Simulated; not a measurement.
# Se4Ho2Rb2, PBE +U: a self-consistent calculation at fixed positions

Program: an electronic-structure code (development build), plane waves with its own PAW datasets. The cell is strained, with displaced atoms. It was generated, and needn't be a real material.

## Input

Lengths are in Å, energies in eV and positions fractional. Keys for the starting density, mixing and convergence are left out.

```yaml
crystal:
  lattice:
    - [6.106103, 3.628701, 0.060341]
    - [-2.015158, 3.593696, -0.038447]
    - [2.128377, 1.179667, 8.138269]
  atoms:
    - { symbol: Se, position: [0.272913, 0.50418, 0.698252] }
    - { symbol: Se, position: [0.768568, 0.001299, 0.703296] }
    - { symbol: Se, position: [0.23823, 0.002059, 0.296555] }
    - { symbol: Se, position: [0.739479, 0.498541, 0.29931] }
    - { symbol: Ho, position: [0.001159, 0.498087, 0.502457], spin: 4.0 }
    - { symbol: Ho, position: [0.507491, 0.003036, 0.496228], spin: -4.0 }
    - { symbol: Rb, position: [0.994211, 0.001502, 0.004042] }
    - { symbol: Rb, position: [0.500388, 0.500672, 0.002257] }
kpoints:
  mp_grid: { grid: [3, 5, 3], shift: [0.0, 0.5, 0.0] }
magnetization:
  spin_polarized: true
scf:
  occupations: { method: fermi_dirac, width: 0.0176 }
hamiltonian:
  pseudopotentials: { kind: paw }
  xc: pbe
  hubbard: { projectors: atomic, sites: [{ species: Ho, l: f, u_eff: 4.05 }] }
basis:
  ecutwfc: 420
```

## Result

- Free energy: -51062.0411 eV per cell, -6382.7551 eV per atom (its zero depends on the PAW datasets)
- Energy extrapolated to zero smearing: -51062.0411 eV per cell
- Valence electrons: 124
- k-points at the start of the run: 23
- Spin: collinear
- Total spin moment of the cell: about 0.0 μB

Electrons near each atom are the smooth valence density's integral over a sphere (radii in Å: Se 1.40, Ho 1.40, Rb 1.40). The spheres may overlap, only waves up to 11 Å⁻¹ are summed, and the values aren't ionic charges. The spin moments are the program's own, from other spheres that don't overlap.

| Atom | Electrons | Spin moment, μB |
|---|---|---|
| Se 1 | 15.10 | 0.00 |
| Se 2 | 15.12 | 0.00 |
| Se 3 | 15.11 | 0.00 |
| Se 4 | 15.13 | 0.00 |
| Ho 5 | 18.68 | 3.96 |
| Ho 6 | 18.69 | -3.96 |
| Rb 7 | 7.48 | 0.00 |
| Rb 8 | 7.48 | 0.00 |

Long-wave Fourier components of the smooth valence density, as its integral over the cell times exp(-iG·r), in electrons:

| h k l | d, Å | Re | Im |
|---|---|---|---|
| 0 0 1 | 8.116 | -41.3 | -0.54 |
| 1 0 0 | 6.785 | -0.27 | 1.07 |
| 1 0 1 | 6.179 | -0.10 | -0.11 |
| 1 0 -1 | 4.583 | 0.34 | -0.40 |
| 0 1 0 | 4.118 | 0.00 | -0.58 |
| 0 0 2 | 4.058 | 0.51 | -0.53 |
| 1 0 2 | 4.048 | -0.90 | -0.46 |
| 0 1 -1 | 3.700 | 1.06 | 1.04 |
| 0 1 1 | 3.645 | 0.10 | -0.13 |
| 1 1 0 | 3.567 | -14.3 | 0.80 |
| 2 0 1 | 3.521 | -14.4 | 1.34 |
| 1 -1 0 | 3.475 | -14.9 | 0.83 |
| 1 1 1 | 3.447 | -7.75 | 0.80 |
| 1 -1 1 | 3.407 | -7.61 | 0.24 |

This state isn't known to be the ground state. An open f shell has many self-consistent states, and a run often ends in a higher one.
